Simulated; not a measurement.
# IrAs, a composed functional: a self-consistent calculation at fixed positions

Program: an electronic-structure code (development build), plane waves with its own PAW datasets. The cell is a known structure type with other elements put in, then strained and with its atoms displaced. It was generated, and needn't be a real material.

## Input

Lengths are in Å, energies in eV and positions fractional. Keys for the starting density, mixing and convergence are left out.

```yaml
crystal:
  lattice:
    - [-0.030534, 2.700751, 2.684231]
    - [2.644832, -0.006619, 2.660317]
    - [2.660211, 2.692216, -0.021999]
  atoms:
    - { symbol: Ir, position: [0.020998, 0.040573, 0.003615], spin: 1.0 }
    - { symbol: As, position: [0.453396, 0.567737, 0.50572] }
kpoints:
  mp_grid: { grid: [4, 4, 4], shift: [0, 0, 0] }
magnetization:
  spin_polarized: true
scf:
  occupations: { method: methfessel_paxton, width: 0.0172 }
hamiltonian:
  pseudopotentials: { kind: paw }
  xc:
    exchange: hjs_pbesol
    correlation: pbesol
    exx: { coeff: 0.228, omega: 0.273 }
basis:
  ecutwfc: 420
```

## Result

The hybrid ran on the mesh above. Its free energy and density were then corrected to a 6×6×6 mesh, by adding the change that a PBEsol run showed between the two meshes.

- Free energy: -16656.7176 eV per cell, -8328.3588 eV per atom (its zero depends on the PAW datasets)
- Valence electrons: 32
- k-points at the start of the run: 36
- Spin: collinear, with every site's spin moment under 0.01 μB

Electrons near each atom are the smooth valence density's integral over a sphere (radii in Å: Ir 1.40, As 1.40). The spheres may overlap, only waves up to 11 Å⁻¹ are summed, and the values aren't ionic charges.

| Atom | Electrons |
|---|---|
| Ir 1 | 15.84 |
| As 2 | 14.04 |

Long-wave Fourier components of the smooth valence density, as its integral over the cell times exp(-iG·r), in electrons:

| h k l | d, Å | Re | Im |
|---|---|---|---|
| 1 0 0 | 3.123 | 0.45 | -4.42 |
| 0 0 1 | 3.110 | 0.12 | 0.14 |
| 0 1 0 | 3.086 | 0.67 | 1.65 |
| 1 1 1 | 3.076 | -0.65 | -2.42 |
| 1 0 1 | 2.700 | 17.7 | 0.94 |
| 1 1 0 | 2.683 | 17.2 | -4.56 |
| 0 1 1 | 2.667 | 16.6 | -6.45 |
| 1 0 -1 | 1.908 | 11.6 | 1.61 |
| 2 1 1 | 1.904 | 11.2 | -1.85 |
| 1 -1 0 | 1.903 | 10.3 | 5.07 |
| 0 1 -1 | 1.902 | 11.3 | -3.77 |
| 1 1 2 | 1.892 | 11.3 | -3.53 |
| 1 2 1 | 1.876 | 9.51 | -6.85 |
| 2 0 1 | 1.631 | -1.36 | -3.98 |

This state isn't known to be the ground state.
